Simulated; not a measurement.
# Sr2O3Ni, a composed functional: a self-consistent calculation at fixed positions

Program: an electronic-structure code (development build), plane waves with its own PAW datasets. The cell is a known structure type with other elements put in, then strained and with its atoms displaced. It was generated, and needn't be a real material.

## Input

Lengths are in Å, energies in eV and positions fractional. Keys for the starting density, mixing and convergence are left out.

```yaml
crystal:
  lattice:
    - [2.44591, 2.515861, 0.009649]
    - [2.4585, -2.528149, 0.021062]
    - [1.483202, 0.021034, -10.993475]
  atoms:
    - { symbol: Sr, position: [0.428014, 0.439402, 0.724311], spin: 0.0 }
    - { symbol: Sr, position: [0.571337, 0.576785, 0.276424], spin: 0.0 }
    - { symbol: O, position: [0.991632, 0.012666, 0.654488], spin: 0.0 }
    - { symbol: O, position: [0.006167, 0.00098, 0.341123], spin: 0.0 }
    - { symbol: Ni, position: [0.015254, 0.997564, 0.502097], spin: 2.0 }
    - { symbol: O, position: [0.497949, 0.50048, 0.496809], spin: 0.0 }
kpoints:
  mp_grid: { grid: [5, 5, 2], shift: [0, 0, 0] }
magnetization:
  spin_polarized: true
scf:
  occupations: { method: fermi_dirac }
hamiltonian:
  pseudopotentials: { kind: paw }
  xc: { exchange: pbesol, correlation: pbesol, exx: { coeff: 0.108 } }
basis:
  ecutwfc: 420
```

## Result

- Free energy: -14494.0354 eV per cell, -2415.6726 eV per atom (its zero depends on the PAW datasets)
- Energy extrapolated to zero smearing: -14494.0181 eV per cell
- Valence electrons: 56
- k-points at the start of the run: 26
- Spin: collinear
- Total spin moment of the cell: about 1.5 μB

Electrons near each atom are the smooth valence density's integral over a sphere (radii in Å: Sr 1.40, O 0.95, Ni 1.38). The spheres may overlap, only waves up to 11 Å⁻¹ are summed, and the values aren't ionic charges. The spin moments are the program's own, from other spheres that don't overlap.

| Atom | Electrons | Spin moment, μB |
|---|---|---|
| Sr 1 | 8.09 | 0.00 |
| Sr 2 | 8.13 | 0.00 |
| O 3 | 5.76 | 0.00 |
| O 4 | 5.70 | 0.00 |
| Ni 5 | 18.17 | 1.14 |
| O 6 | 5.48 | 0.15 |

Long-wave Fourier components of the smooth valence density, as its integral over the cell times exp(-iG·r), in electrons:

| h k l | d, Å | Re | Im |
|---|---|---|---|
| 0 0 1 | 11.002 | -33.1 | 0.01 |
| 0 0 2 | 5.501 | 3.25 | -0.23 |
| 0 0 3 | 3.667 | -3.80 | 0.68 |
| 0 1 0 | 3.511 | 9.39 | 0.32 |
| 1 0 0 | 3.492 | 9.41 | -1.39 |
| 0 1 1 | 3.435 | -8.42 | -0.11 |
| 1 0 1 | 3.423 | -8.84 | 1.59 |
| 0 1 -1 | 3.262 | -17.4 | -0.06 |
| 1 0 -1 | 3.241 | -16.8 | 1.13 |
| 0 1 2 | 3.087 | 12.0 | -0.65 |
| 1 0 2 | 3.083 | 12.5 | -2.03 |
| 0 1 -2 | 2.847 | 14.3 | 0.55 |
| 1 0 -2 | 2.829 | 13.5 | -0.66 |
| 0 0 4 | 2.751 | 17.9 | -0.72 |

This state isn't known to be the ground state.
